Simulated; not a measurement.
# Hf4Si2, a composed functional: a self-consistent calculation at fixed positions

Program: an electronic-structure code (development build), plane waves with its own PAW datasets. The cell is a known structure type with other elements put in, then strained and with its atoms displaced. It was generated, and needn't be a real material.

## Input

Lengths are in Å, energies in eV and positions fractional. Keys for the starting density, mixing and convergence are left out.

```yaml
crystal:
  lattice:
    - [-0.039852, -0.144753, 5.533116]
    - [3.511947, -3.565849, 2.832063]
    - [3.531439, 3.54549, -2.881833]
  atoms:
    - { symbol: Hf, position: [0.635126, 0.515165, 0.819461] }
    - { symbol: Hf, position: [0.14754, 0.196548, 0.511717] }
    - { symbol: Hf, position: [0.334547, 0.509658, 0.181319] }
    - { symbol: Hf, position: [0.830715, 0.800561, 0.493377] }
    - { symbol: Si, position: [0.243488, 0.016491, 0.993433] }
    - { symbol: Si, position: [0.71098, 0.026911, 0.959291] }
kpoints:
  mp_grid: { grid: [4, 4, 4], shift: [0.5, 0.5, 0.0] }
magnetization:
  spin_polarized: false
scf:
  occupations: { method: fermi_dirac }
  lower_state_search: "off"
hamiltonian:
  pseudopotentials: { kind: paw }
  xc:
    exchange: { pbe: { weight: 1.0, kappa: 0.773, mu: 0.112 } }
    correlation: pbe
basis:
  ecutwfc: 420
```

## Result

- Free energy: -63503.0856 eV per cell, -10583.8476 eV per atom (its zero depends on the PAW datasets)
- Energy extrapolated to zero smearing: -63503.0315 eV per cell
- Valence electrons: 112
- k-points at the start of the run: 32
- Spin: not polarised

Electrons near each atom are the smooth valence density's integral over a sphere (radii in Å: Hf 1.40, Si 1.40). The spheres may overlap, only waves up to 11 Å⁻¹ are summed, and the values aren't ionic charges.

| Atom | Electrons |
|---|---|
| Hf 1 | 23.75 |
| Hf 2 | 23.78 |
| Hf 3 | 23.72 |
| Hf 4 | 23.74 |
| Si 5 | 3.27 |
| Si 6 | 3.31 |

Long-wave Fourier components of the smooth valence density, as its integral over the cell times exp(-iG·r), in electrons:

| h k l | d, Å | Re | Im |
|---|---|---|---|
| 0 1 0 | 4.966 | -24.8 | 2.86 |
| 0 0 1 | 4.934 | -20.5 | 1.43 |
| 1 1 -1 | 4.442 | 3.06 | 1.83 |
| 1 0 -1 | 4.379 | -4.36 | -0.07 |
| 1 1 0 | 4.318 | -2.25 | -1.61 |
| 1 0 0 | 4.222 | -2.14 | -0.84 |
| 0 1 1 | 3.521 | -23.5 | 1.45 |
| 0 1 -1 | 3.480 | -26.5 | -0.08 |
| 1 1 -2 | 2.775 | -49.4 | -2.68 |
| 1 2 -1 | 2.770 | 48.2 | 2.21 |
| 1 0 -2 | 2.770 | 53.3 | 5.31 |
| 2 1 -1 | 2.764 | 62.8 | 9.00 |
| 1 2 0 | 2.749 | -48.6 | -1.51 |
| 1 -1 -1 | 2.724 | -45.7 | -4.99 |

This state isn't known to be the ground state.
